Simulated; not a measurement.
# Tb2Te2O8, a composed functional: a self-consistent calculation at fixed positions

Program: an electronic-structure code (development build), plane waves with its own PAW datasets. The cell is a known structure type with other elements put in, at an estimated volume. It was generated, and needn't be a real material.

## Input

Lengths are in Å, energies in eV and positions fractional. Keys for the starting density, mixing and convergence are left out.

```yaml
crystal:
  lattice:
    - [-3.71003268, 3.71003268, 3.24417048]
    - [3.71003268, -3.71003268, 3.24417048]
    - [3.71003268, 3.71003268, -3.24417048]
  atoms:
    - { symbol: Tb, position: [0.875, 0.125, 0.75] }
    - { symbol: Tb, position: [0.125, 0.875, 0.25] }
    - { symbol: Te, position: [0.625, 0.375, 0.25] }
    - { symbol: Te, position: [0.375, 0.625, 0.75] }
    - { symbol: O, position: [0.2939, 0.2175, 0.0764] }
    - { symbol: O, position: [0.2175, 0.6411, 0.9236] }
    - { symbol: O, position: [0.6411, 0.2175, 0.4236] }
    - { symbol: O, position: [0.2175, 0.2939, 0.5764] }
    - { symbol: O, position: [0.7061, 0.7825, 0.9236] }
    - { symbol: O, position: [0.7825, 0.7061, 0.4236] }
    - { symbol: O, position: [0.3589, 0.7825, 0.5764] }
    - { symbol: O, position: [0.7825, 0.3589, 0.0764] }
kpoints:
  mp_grid: { grid: [4, 4, 4], shift: [0.5, 0.5, 0.5] }
magnetization:
  spin_polarized: false
scf:
  occupations: { method: fermi_dirac }
  lower_state_search: "off"
hamiltonian:
  pseudopotentials: { kind: paw }
  xc: { exchange: { b88: 0.22, rpbe: 0.78 }, correlation: pbe }
basis:
  ecutwfc: 420
```

## Result

- Free energy: -38435.2702 eV per cell, -3202.9392 eV per atom (its zero depends on the PAW datasets)
- Energy extrapolated to zero smearing: -38434.3674 eV per cell
- Valence electrons: 118
- k-points at the start of the run: 11
- Spin: not polarised

Electrons near each atom are the smooth valence density's integral over a sphere (radii in Å: Tb 1.40, Te 1.40, O 0.95). The spheres may overlap, only waves up to 11 Å⁻¹ are summed, and the values aren't ionic charges.

| Atom | Electrons |
|---|---|
| Tb 1 | 16.85 |
| Tb 2 | 16.85 |
| Te 3 | 17.86 |
| Te 4 | 17.86 |
| O 5 | 5.99 |
| O 6 | 5.99 |
| O 7 | 5.99 |
| O 8 | 5.99 |
| O 9 | 5.99 |
| O 10 | 5.99 |
| O 11 | 5.99 |
| O 12 | 5.99 |

Long-wave Fourier components of the smooth valence density, as its integral over the cell times exp(-iG·r), in electrons:

| h k l | d, Å | Re | Im |
|---|---|---|---|
| 0 1 0 | 4.884 | -1.34 | 0.00 |
| 0 1 -1 | 4.884 | 1.34 | 0.00 |
| 1 0 0 | 4.884 | -1.34 | 0.00 |
| 1 0 -1 | 4.884 | -1.34 | 0.00 |
| 1 -1 1 | 3.710 | -56.8 | 0.00 |
| 1 -1 -1 | 3.710 | 56.8 | 0.00 |
| 0 1 1 | 2.954 | -6.61 | 0.00 |
| 0 1 -2 | 2.954 | 6.61 | 0.00 |
| 1 0 1 | 2.954 | 6.61 | 0.00 |
| 1 0 -2 | 2.954 | 6.61 | 0.00 |
| 1 -2 0 | 2.954 | 6.61 | 0.00 |
| 1 -2 1 | 2.954 | 6.61 | 0.00 |
| 2 -1 0 | 2.954 | 6.61 | 0.00 |
| 2 -1 -1 | 2.954 | -6.61 | 0.00 |

This state isn't known to be the ground state.
